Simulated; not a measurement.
# Bi4La2Au2, r2SCAN: a self-consistent calculation at fixed positions

Program: an electronic-structure code (development build), plane waves with its own PAW datasets. The cell is a known structure type with other elements put in, then strained and with its atoms displaced. It was generated, and needn't be a real material.

## Input

Lengths are in Å, energies in eV and positions fractional. Keys for the starting density, mixing and convergence are left out.

```yaml
crystal:
  lattice:
    - [4.685077, -0.02713, 0.029456]
    - [-0.02713, 4.546632, 0.047124]
    - [0.063104, 0.100955, 9.912531]
  atoms:
    - { symbol: Bi, position: [0.287872, 0.290008, 0.806016] }
    - { symbol: Bi, position: [0.80314, 0.67276, 0.179638] }
    - { symbol: La, position: [0.725825, 0.755324, 0.744579] }
    - { symbol: La, position: [0.201964, 0.226867, 0.23221] }
    - { symbol: Bi, position: [0.752265, 0.251091, 0.515859] }
    - { symbol: Bi, position: [0.282766, 0.718214, 0.497142] }
    - { symbol: Au, position: [0.752022, 0.268276, 0.017656] }
    - { symbol: Au, position: [0.229737, 0.760212, 0.973841] }
kpoints:
  mp_grid: { grid: [4, 4, 2], shift: [0.5, 0.5, 0.0] }
magnetization:
  spin_polarized: false
scf:
  occupations: { method: gaussian, width: 0.0912 }
  lower_state_search: "off"
hamiltonian:
  pseudopotentials: { kind: paw }
  xc: r2scan
basis:
  ecutwfc: 500
```

## Result

- Free energy: -88504.0731 eV per cell, -11063.0091 eV per atom (its zero depends on the PAW datasets)
- Energy extrapolated to zero smearing: -88504.0653 eV per cell
- Valence electrons: 120
- k-points at the start of the run: 16
- Spin: not polarised

Electrons near each atom are the smooth valence density's integral over a sphere (radii in Å: Bi 1.40, La 1.40, Au 1.40). The spheres may overlap, only waves up to 11 Å⁻¹ are summed, and the values aren't ionic charges.

| Atom | Electrons |
|---|---|
| Bi 1 | 13.01 |
| Bi 2 | 13.16 |
| La 3 | 8.29 |
| La 4 | 8.29 |
| Bi 5 | 12.95 |
| Bi 6 | 12.93 |
| Au 7 | 18.01 |
| Au 8 | 17.93 |

Long-wave Fourier components of the smooth valence density, as its integral over the cell times exp(-iG·r), in electrons:

| h k l | d, Å | Re | Im |
|---|---|---|---|
| 0 0 1 | 9.910 | 19.5 | 2.65 |
| 0 0 2 | 4.955 | 22.8 | -3.84 |
| 1 0 0 | 4.684 | 2.08 | 0.32 |
| 0 1 0 | 4.546 | -9.77 | -0.97 |
| 1 0 1 | 4.256 | 14.3 | -8.18 |
| 1 0 -1 | 4.214 | -4.45 | 7.88 |
| 0 1 1 | 4.165 | 1.43 | 1.35 |
| 0 1 -1 | 4.100 | -4.41 | -1.96 |
| 1 0 2 | 3.426 | 19.8 | -2.03 |
| 0 1 2 | 3.385 | 2.89 | 3.23 |
| 1 0 -2 | 3.382 | -21.4 | 4.94 |
| 0 1 -2 | 3.316 | -0.77 | -1.01 |
| 0 0 3 | 3.303 | -10.9 | 1.49 |
| 1 -1 0 | 3.282 | -18.2 | -4.80 |

This state isn't known to be the ground state.
